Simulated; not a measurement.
# K2La2Ti2O8, r2SCAN: a self-consistent calculation at fixed positions

Program: an electronic-structure code (development build), plane waves with its own PAW datasets. The cell is strained, with displaced atoms. It was generated, and needn't be a real material.

## Input

Lengths are in Å, energies in eV and positions fractional. Keys for the starting density, mixing and convergence are left out.

```yaml
crystal:
  lattice:
    - [3.7303, 0.030575, -0.007749]
    - [0.030575, 3.892592, 0.015183]
    - [-0.027169, 0.053237, 13.629438]
  atoms:
    - { symbol: K, position: [0.219976, 0.263889, 0.601878] }
    - { symbol: K, position: [0.746806, 0.760722, 0.422601] }
    - { symbol: La, position: [0.256792, 0.249008, 0.897748] }
    - { symbol: La, position: [0.744038, 0.752081, 0.102746] }
    - { symbol: Ti, position: [0.763423, 0.729006, 0.74673] }
    - { symbol: Ti, position: [0.210189, 0.263675, 0.256947] }
    - { symbol: O, position: [0.749716, 0.193197, 0.768397] }
    - { symbol: O, position: [0.246298, 0.738312, 0.762801] }
    - { symbol: O, position: [0.269878, 0.775133, 0.236328] }
    - { symbol: O, position: [0.729439, 0.270025, 0.235903] }
    - { symbol: O, position: [0.248958, 0.270992, 0.38864] }
    - { symbol: O, position: [0.771226, 0.765016, 0.614536] }
    - { symbol: O, position: [0.268251, 0.260663, 0.069841] }
    - { symbol: O, position: [0.747848, 0.752109, 0.928813] }
kpoints:
  mp_grid: { grid: [5, 5, 2], shift: [0.0, 0.5, 0.0] }
magnetization:
  spin_polarized: true
scf:
  occupations: { method: gaussian, width: 0.0107 }
hamiltonian:
  pseudopotentials: { kind: paw }
  xc: r2scan
basis:
  ecutwfc: 500
```

## Result

- Free energy: -25195.1600 eV per cell, -1799.6543 eV per atom (its zero depends on the PAW datasets)
- Energy extrapolated to zero smearing: -25195.1600 eV per cell
- Valence electrons: 112
- k-points at the start of the run: 26
- Spin: collinear, with every site's spin moment under 0.01 μB

Electrons near each atom are the smooth valence density's integral over a sphere (radii in Å: K 1.40, La 1.40, Ti 1.40, O 0.95). The spheres may overlap, only waves up to 11 Å⁻¹ are summed, and the values aren't ionic charges.

| Atom | Electrons |
|---|---|
| K 1 | 7.91 |
| K 2 | 7.88 |
| La 3 | 8.18 |
| La 4 | 8.17 |
| Ti 5 | 12.43 |
| Ti 6 | 12.27 |
| O 7 | 5.80 |
| O 8 | 5.84 |
| O 9 | 5.76 |
| O 10 | 5.82 |
| O 11 | 5.68 |
| O 12 | 5.70 |
| O 13 | 5.67 |
| O 14 | 5.67 |

Long-wave Fourier components of the smooth valence density, as its integral over the cell times exp(-iG·r), in electrons:

| h k l | d, Å | Re | Im |
|---|---|---|---|
| 0 0 1 | 13.629 | 5.02 | 1.21 |
| 0 0 2 | 6.814 | -23.2 | -0.27 |
| 0 0 3 | 4.543 | 1.13 | -0.44 |
| 0 1 0 | 3.892 | -0.71 | 0.31 |
| 0 1 1 | 3.750 | -14.6 | 0.83 |
| 0 1 -1 | 3.735 | 15.2 | -1.72 |
| 1 0 0 | 3.730 | 2.20 | 0.33 |
| 1 0 -1 | 3.601 | 11.9 | -1.48 |
| 1 0 1 | 3.594 | -16.7 | 1.29 |
| 0 0 4 | 3.407 | 7.28 | 1.47 |
| 0 1 2 | 3.391 | 2.75 | 1.19 |
| 0 1 -2 | 3.368 | -2.54 | 0.69 |
| 1 0 -2 | 3.278 | -3.57 | 2.07 |
| 1 0 2 | 3.266 | 0.29 | 0.15 |

This state isn't known to be the ground state.
